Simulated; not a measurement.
# Sn4Rh4Bi2Li2F8, r2SCAN: a self-consistent calculation at fixed positions

Program: an electronic-structure code (development build), plane waves with its own PAW datasets. The cell is a stack of two films. It was generated, and needn't be a real material.

## Input

Lengths are in Å, energies in eV and positions fractional. Keys for the starting density, mixing and convergence are left out.

```yaml
crystal:
  lattice:
    - [5.149337, 0.00267, 0.012428]
    - [-0.00267, -5.210855, -0.005166]
    - [0.028486, 0.011841, 11.976668]
  atoms:
    - { symbol: Sn, position: [0.508441, 0.576405, 0.144463] }
    - { symbol: Sn, position: [0.008807, 0.845074, 0.062626] }
    - { symbol: Sn, position: [0.811273, 0.409767, 0.351032] }
    - { symbol: Sn, position: [0.300164, 0.06871, 0.280848] }
    - { symbol: Rh, position: [0.771496, 0.89268, 0.249818] }
    - { symbol: Rh, position: [0.281866, 0.592297, 0.336919] }
    - { symbol: Rh, position: [0.477013, 0.096535, 0.059053] }
    - { symbol: Rh, position: [0.031027, 0.338223, 0.158116] }
    - { symbol: Bi, position: [0.347044, 0.243413, 0.585058] }
    - { symbol: Bi, position: [0.839316, 0.256171, 0.822078] }
    - { symbol: Li, position: [0.818177, 0.768099, 0.583981] }
    - { symbol: Li, position: [0.353526, 0.764476, 0.82331] }
    - { symbol: F, position: [0.072753, 0.91591, 0.894629] }
    - { symbol: F, position: [0.715731, 0.471838, 0.667252] }
    - { symbol: F, position: [0.658871, 0.62783, 0.906315] }
    - { symbol: F, position: [0.012492, 0.05533, 0.658375] }
    - { symbol: F, position: [0.141437, 0.595311, 0.500574] }
    - { symbol: F, position: [0.498757, 0.044785, 0.745574] }
    - { symbol: F, position: [0.543296, 0.904125, 0.490404] }
    - { symbol: F, position: [0.196458, 0.506227, 0.767316] }
kpoints:
  mp_grid: { grid: [4, 4, 2], shift: [0.5, 0.5, 0.5] }
magnetization:
  spin_polarized: false
scf:
  occupations: { method: gaussian, width: 0.0791 }
  lower_state_search: "off"
hamiltonian:
  pseudopotentials: { kind: paw }
  xc: r2scan
basis:
  ecutwfc: 500
```

## Result

- Free energy: -81531.8537 eV per cell, -4076.5927 eV per atom (its zero depends on the PAW datasets)
- Energy extrapolated to zero smearing: -81531.8419 eV per cell
- Valence electrons: 216
- k-points at the start of the run: 16
- Spin: not polarised

Electrons near each atom are the smooth valence density's integral over a sphere (radii in Å: Sn 1.40, Rh 1.40, Bi 1.40, Li 1.40, F 0.96). The spheres may overlap, only waves up to 11 Å⁻¹ are summed, and the values aren't ionic charges.

| Atom | Electrons |
|---|---|
| Sn 1 | 12.46 |
| Sn 2 | 12.35 |
| Sn 3 | 12.34 |
| Sn 4 | 12.49 |
| Rh 5 | 16.43 |
| Rh 6 | 16.44 |
| Rh 7 | 16.18 |
| Rh 8 | 16.41 |
| Bi 9 | 12.48 |
| Bi 10 | 12.48 |
| Li 11 | 3.21 |
| Li 12 | 4.29 |
| F 13 | 6.78 |
| F 14 | 6.74 |
| F 15 | 6.69 |
| F 16 | 6.75 |
| F 17 | 6.75 |
| F 18 | 6.75 |
| F 19 | 6.70 |
| F 20 | 6.74 |

Long-wave Fourier components of the smooth valence density, as its integral over the cell times exp(-iG·r), in electrons:

| h k l | d, Å | Re | Im |
|---|---|---|---|
| 0 0 1 | 11.976 | 9.52 | -32.9 |
| 0 0 2 | 5.988 | -29.7 | -13.3 |
| 0 1 0 | 5.211 | 1.44 | -7.65 |
| 1 0 0 | 5.149 | -0.51 | -5.42 |
| 0 1 -1 | 4.782 | 2.18 | -1.60 |
| 0 1 1 | 4.775 | 27.8 | 6.48 |
| 1 0 1 | 4.739 | -0.43 | 12.3 |
| 1 0 -1 | 4.722 | 11.3 | 9.14 |
| 0 0 3 | 3.992 | -1.29 | -0.76 |
| 0 1 -2 | 3.935 | 22.1 | 22.0 |
| 0 1 2 | 3.927 | -8.96 | -0.30 |
| 1 0 2 | 3.914 | -12.8 | -2.84 |
| 1 0 -2 | 3.895 | -4.06 | -12.3 |
| 1 -1 0 | 3.664 | -5.00 | 3.36 |

This state isn't known to be the ground state.
